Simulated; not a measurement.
# Zr4P8, LDA: a self-consistent calculation at fixed positions

Program: an electronic-structure code (development build), plane waves with its own PAW datasets. The cell matches entry 8104001 of the Crystallography Open Database, at 1.036 times its volume per atom.

## Input

Lengths are in Å, energies in eV and positions fractional. Keys for the starting density, mixing and convergence are left out.

```yaml
crystal:
  lattice:
    - [6.583116, 0.0, 0.0]
    - [0.0, 3.559133, 0.0]
    - [0.0, 0.0, 8.862159]
  atoms:
    - { symbol: Zr, position: [0.28038, 0.25, 0.16277] }
    - { symbol: Zr, position: [0.21962, 0.75, 0.66277] }
    - { symbol: Zr, position: [0.78038, 0.25, 0.33723] }
    - { symbol: Zr, position: [0.71962, 0.75, 0.83723] }
    - { symbol: P, position: [0.9049, 0.25, 0.6446] }
    - { symbol: P, position: [0.5951, 0.75, 0.1446] }
    - { symbol: P, position: [0.4049, 0.25, 0.8554] }
    - { symbol: P, position: [0.0951, 0.75, 0.3554] }
    - { symbol: P, position: [0.8908, 0.25, 0.0396] }
    - { symbol: P, position: [0.6092, 0.75, 0.5396] }
    - { symbol: P, position: [0.3908, 0.25, 0.4604] }
    - { symbol: P, position: [0.1092, 0.75, 0.9604] }
kpoints:
  mp_grid: { grid: [3, 5, 2], shift: [0.5, 0.5, 0.0] }
magnetization:
  spin_polarized: false
scf:
  occupations: { method: fermi_dirac, width: 0.0344 }
  lower_state_search: "off"
hamiltonian:
  pseudopotentials: { kind: paw }
  xc: lda
basis:
  ecutwfc: 420
```

## Result

- Free energy: -22130.4652 eV per cell, -1844.2054 eV per atom (its zero depends on the PAW datasets)
- Energy extrapolated to zero smearing: -22130.4624 eV per cell
- Valence electrons: 88
- k-points at the start of the run: 12
- Spin: not polarised

Electrons near each atom are the smooth valence density's integral over a sphere (radii in Å: Zr 1.40, P 1.39). The spheres may overlap, only waves up to 11 Å⁻¹ are summed, and the values aren't ionic charges.

| Atom | Electrons |
|---|---|
| Zr 1 | 10.10 |
| Zr 2 | 10.10 |
| Zr 3 | 10.10 |
| Zr 4 | 10.10 |
| P 5 | 4.57 |
| P 6 | 4.57 |
| P 7 | 4.57 |
| P 8 | 4.57 |
| P 9 | 4.68 |
| P 10 | 4.68 |
| P 11 | 4.68 |
| P 12 | 4.68 |

Long-wave Fourier components of the smooth valence density, as its integral over the cell times exp(-iG·r), in electrons:

| h k l | d, Å | Re | Im |
|---|---|---|---|
| 1 0 1 | 5.285 | -0.37 | 0.00 |
| 1 0 -1 | 5.285 | -0.37 | 0.00 |
| 0 0 2 | 4.431 | -7.57 | 0.00 |
| 1 0 2 | 3.676 | -16.8 | 0.00 |
| 1 0 -2 | 3.676 | 16.8 | 0.00 |
| 0 1 1 | 3.303 | -17.6 | 0.00 |
| 0 1 -1 | 3.303 | 17.6 | 0.00 |
| 2 0 0 | 3.292 | -19.4 | 0.00 |
| 2 0 1 | 3.086 | 3.91 | 0.00 |
| 2 0 -1 | 3.086 | -3.91 | 0.00 |
| 1 1 1 | 2.952 | -9.98 | 0.00 |
| 1 1 -1 | 2.952 | -9.98 | 0.00 |
| 1 -1 1 | 2.952 | 9.98 | 0.00 |
| 1 -1 -1 | 2.952 | 9.98 | 0.00 |

This state isn't known to be the ground state.
